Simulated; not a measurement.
# Sr2AgMoO6, PBE: a self-consistent calculation at fixed positions

Program: an electronic-structure code (development build), plane waves with its own PAW datasets. The cell is a known structure type with other elements put in, at an estimated volume. It was generated, and needn't be a real material.

## Input

Lengths are in Å, energies in eV and positions fractional. Keys for the starting density, mixing and convergence are left out.

```yaml
crystal:
  lattice:
    - [0.0, 5.716134, 0.0]
    - [5.716134, 0.0, 0.0]
    - [2.858067, 2.858067, -4.085628]
  atoms:
    - { symbol: Sr, position: [0.75, 0.25, 0.5] }
    - { symbol: Sr, position: [0.25, 0.75, 0.5] }
    - { symbol: Ag, position: [0.0, 0.0, 0.0] }
    - { symbol: Mo, position: [0.5, 0.5, 0.0] }
    - { symbol: O, position: [0.26114, 0.26114, 0.47772] }
    - { symbol: O, position: [0.73886, 0.73886, 0.52228] }
    - { symbol: O, position: [0.29333, 0.22558, 0.0] }
    - { symbol: O, position: [0.22558, 0.70667, 0.0] }
    - { symbol: O, position: [0.70667, 0.77442, 0.0] }
    - { symbol: O, position: [0.77442, 0.29333, 0.0] }
kpoints:
  mp_grid: { grid: [4, 4, 5], shift: [0.0, 0.0, 0.0] }
magnetization:
  spin_polarized: false
scf:
  occupations: { method: cold, width: 0.0674 }
  lower_state_search: "off"
hamiltonian:
  pseudopotentials: { kind: paw }
  xc: pbe
basis:
  ecutwfc: 420
```

## Result

- Free energy: -23044.1433 eV per cell, -2304.4143 eV per atom (its zero depends on the PAW datasets)
- Energy extrapolated to zero smearing: -23044.1422 eV per cell
- Valence electrons: 89
- k-points at the start of the run: 42
- Spin: not polarised

Electrons near each atom are the smooth valence density's integral over a sphere (radii in Å: Sr 1.40, Ag 1.40, Mo 1.40, O 0.95). The spheres may overlap, only waves up to 11 Å⁻¹ are summed, and the values aren't ionic charges.

| Atom | Electrons |
|---|---|
| Sr 1 | 8.00 |
| Sr 2 | 8.00 |
| Ag 3 | 18.42 |
| Mo 4 | 13.43 |
| O 5 | 5.68 |
| O 6 | 5.68 |
| O 7 | 5.69 |
| O 8 | 5.69 |
| O 9 | 5.69 |
| O 10 | 5.69 |

Long-wave Fourier components of the smooth valence density, as its integral over the cell times exp(-iG·r), in electrons:

| h k l | d, Å | Re | Im |
|---|---|---|---|
| 0 1 0 | 4.684 | 3.31 | 0.00 |
| 0 1 1 | 4.684 | 3.31 | 0.00 |
| 1 0 0 | 4.684 | 3.31 | 0.00 |
| 1 0 1 | 4.684 | 3.31 | 0.00 |
| 0 0 1 | 4.086 | 22.7 | 0.00 |
| 1 1 1 | 4.042 | 21.5 | 0.00 |
| 1 -1 0 | 4.042 | 21.5 | 0.00 |
| 1 1 0 | 2.873 | 18.7 | 0.00 |
| 1 1 2 | 2.873 | 18.7 | 0.00 |
| 1 -1 1 | 2.873 | 18.7 | 0.00 |
| 1 -1 -1 | 2.873 | 18.7 | 0.00 |
| 0 2 1 | 2.858 | 20.9 | 0.00 |
| 2 0 1 | 2.858 | 20.9 | 0.00 |
| 0 1 2 | 2.459 | 5.46 | 0.00 |

This state isn't known to be the ground state.
